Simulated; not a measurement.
# Cl6K2, PBE: a self-consistent calculation at fixed positions

Program: an electronic-structure code (development build), plane waves with its own PAW datasets. The cell is a crystal's, with a point defect. It was generated, and needn't be a real material.

## Input

Lengths are in Å, energies in eV and positions fractional. Keys for the starting density, mixing and convergence are left out.

```yaml
crystal:
  lattice:
    - [-0.04258, 4.892244, 4.862114]
    - [4.875064, -0.004913, 4.824447]
    - [4.917409, 4.896922, -0.047258]
  atoms:
    - { symbol: Cl, position: [0.765126, 0.21952, 0.238772] }
    - { symbol: Cl, position: [0.209661, 0.773245, 0.250984] }
    - { symbol: Cl, position: [0.246642, 0.725224, 0.78846] }
    - { symbol: Cl, position: [0.711465, 0.209429, 0.775035] }
    - { symbol: Cl, position: [0.227679, 0.248627, 0.807961] }
    - { symbol: Cl, position: [0.709549, 0.821026, 0.236944] }
    - { symbol: K, position: [0.212688, 0.247731, 0.268302] }
    - { symbol: K, position: [0.815509, 0.73032, 0.707615] }
kpoints:
  mp_grid: { grid: [3, 3, 3], shift: [0.5, 0.5, 0.5] }
magnetization:
  spin_polarized: false
scf:
  occupations: { method: fermi_dirac }
  lower_state_search: "off"
hamiltonian:
  pseudopotentials: { kind: paw }
  xc: pbe
basis:
  ecutwfc: 420
```

## Result

- Free energy: -9556.7971 eV per cell, -1194.5996 eV per atom (its zero depends on the PAW datasets)
- Energy extrapolated to zero smearing: -9556.5174 eV per cell
- Valence electrons: 60
- k-points at the start of the run: 14
- Spin: not polarised

Electrons near each atom are the smooth valence density's integral over a sphere (radii in Å: Cl 1.28, K 1.40). The spheres may overlap, only waves up to 11 Å⁻¹ are summed, and the values aren't ionic charges.

| Atom | Electrons |
|---|---|
| Cl 1 | 5.97 |
| Cl 2 | 5.99 |
| Cl 3 | 5.98 |
| Cl 4 | 5.97 |
| Cl 5 | 5.97 |
| Cl 6 | 5.96 |
| K 7 | 7.80 |
| K 8 | 7.81 |

Long-wave Fourier components of the smooth valence density, as its integral over the cell times exp(-iG·r), in electrons:

| h k l | d, Å | Re | Im |
|---|---|---|---|
| 0 0 1 | 5.687 | 2.44 | -0.77 |
| 1 0 0 | 5.680 | 4.68 | -0.62 |
| 0 1 0 | 5.622 | 4.23 | -0.41 |
| 1 1 1 | 5.614 | -1.78 | -0.20 |
| 0 1 1 | 4.917 | -2.97 | -6.99 |
| 1 0 1 | 4.897 | -3.20 | -2.33 |
| 1 1 0 | 4.866 | -3.00 | 5.12 |
| 1 0 -1 | 3.489 | 1.77 | -2.13 |
| 1 -1 0 | 3.470 | 1.56 | 1.72 |
| 1 1 2 | 3.470 | 2.54 | -1.70 |
| 0 1 -1 | 3.455 | 3.73 | 1.48 |
| 2 1 1 | 3.448 | 3.10 | -4.22 |
| 1 2 1 | 3.429 | 3.14 | 4.72 |
| 0 1 2 | 2.976 | 2.84 | 0.19 |

This state isn't known to be the ground state.
